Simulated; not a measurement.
# Cs4P6, a composed functional: a self-consistent calculation at fixed positions

Program: an electronic-structure code (development build), plane waves with its own PAW datasets. The cell is strained, with displaced atoms. It was generated, and needn't be a real material.

## Input

Lengths are in Å, energies in eV and positions fractional. Keys for the starting density, mixing and convergence are left out.

```yaml
crystal:
  lattice:
    - [-4.934173, -0.011943, 4.646574]
    - [4.939322, 0.013793, 4.652014]
    - [0.021929, 7.428622, 4.650764]
  atoms:
    - { symbol: Cs, position: [0.753097, 0.257153, 0.476398] }
    - { symbol: Cs, position: [0.2735, 0.749161, 0.480255] }
    - { symbol: P, position: [0.119939, 0.138847, 0.161475] }
    - { symbol: P, position: [0.266093, 0.273995, 0.867533] }
    - { symbol: P, position: [0.863604, 0.861436, 0.856857] }
    - { symbol: P, position: [0.724452, 0.744724, 0.124371] }
    - { symbol: P, position: [0.872751, 0.870157, 0.288713] }
    - { symbol: P, position: [0.169032, 0.138275, 0.71633] }
    - { symbol: Cs, position: [0.714817, 0.300781, 0.980123] }
    - { symbol: Cs, position: [0.286802, 0.723836, 0.004163] }
kpoints:
  mp_grid: { grid: [2, 2, 1], shift: [0, 0, 0] }
magnetization:
  spin_polarized: false
scf:
  occupations: { method: gaussian, width: 0.2946 }
hamiltonian:
  pseudopotentials: { kind: paw }
  xc: { exchange: pbe, correlation: pbe, exx: { coeff: 0.168 } }
total_charge: 1
basis:
  ecutwfc: 420
```

## Result

The hybrid ran on the mesh above. Its free energy and density were then corrected to a 3×3×3 mesh, by adding the change that a PBE run showed between the two meshes.

- Free energy: -27239.9413 eV per cell, -2723.9941 eV per atom (its zero depends on the PAW datasets)
- Valence electrons: 65
- k-points at the start of the run: 4
- Spin: not polarised

Electrons near each atom are the smooth valence density's integral over a sphere (radii in Å: Cs 1.40, P 1.39). The spheres may overlap, only waves up to 11 Å⁻¹ are summed, and the values aren't ionic charges.

| Atom | Electrons |
|---|---|
| Cs 1 | 6.68 |
| Cs 2 | 6.67 |
| P 3 | 4.76 |
| P 4 | 4.67 |
| P 5 | 4.71 |
| P 6 | 4.70 |
| P 7 | 4.64 |
| P 8 | 4.58 |
| Cs 9 | 6.69 |
| Cs 10 | 6.70 |

Long-wave Fourier components of the smooth valence density, as its integral over the cell times exp(-iG·r), in electrons:

| h k l | d, Å | Re | Im |
|---|---|---|---|
| 0 0 1 | 7.428 | 9.02 | -1.35 |
| 0 1 1 | 6.172 | 5.75 | -0.18 |
| 1 0 0 | 6.165 | 5.31 | -0.30 |
| 0 1 0 | 6.154 | 6.14 | 0.16 |
| 1 0 1 | 6.149 | 5.61 | -0.63 |
| 1 -1 0 | 4.937 | -1.02 | 0.26 |
| 1 1 1 | 4.649 | -4.78 | -1.84 |
| 1 -1 -1 | 4.121 | 5.42 | -1.39 |
| 1 -1 1 | 4.102 | 8.22 | 0.21 |
| 0 1 2 | 4.005 | -5.75 | 0.87 |
| 1 0 -1 | 4.002 | -5.20 | 1.19 |
| 0 1 -1 | 3.990 | -6.41 | 1.09 |
| 1 0 2 | 3.990 | -8.78 | 1.18 |
| 1 1 2 | 3.942 | 10.6 | 2.27 |

This state isn't known to be the ground state.
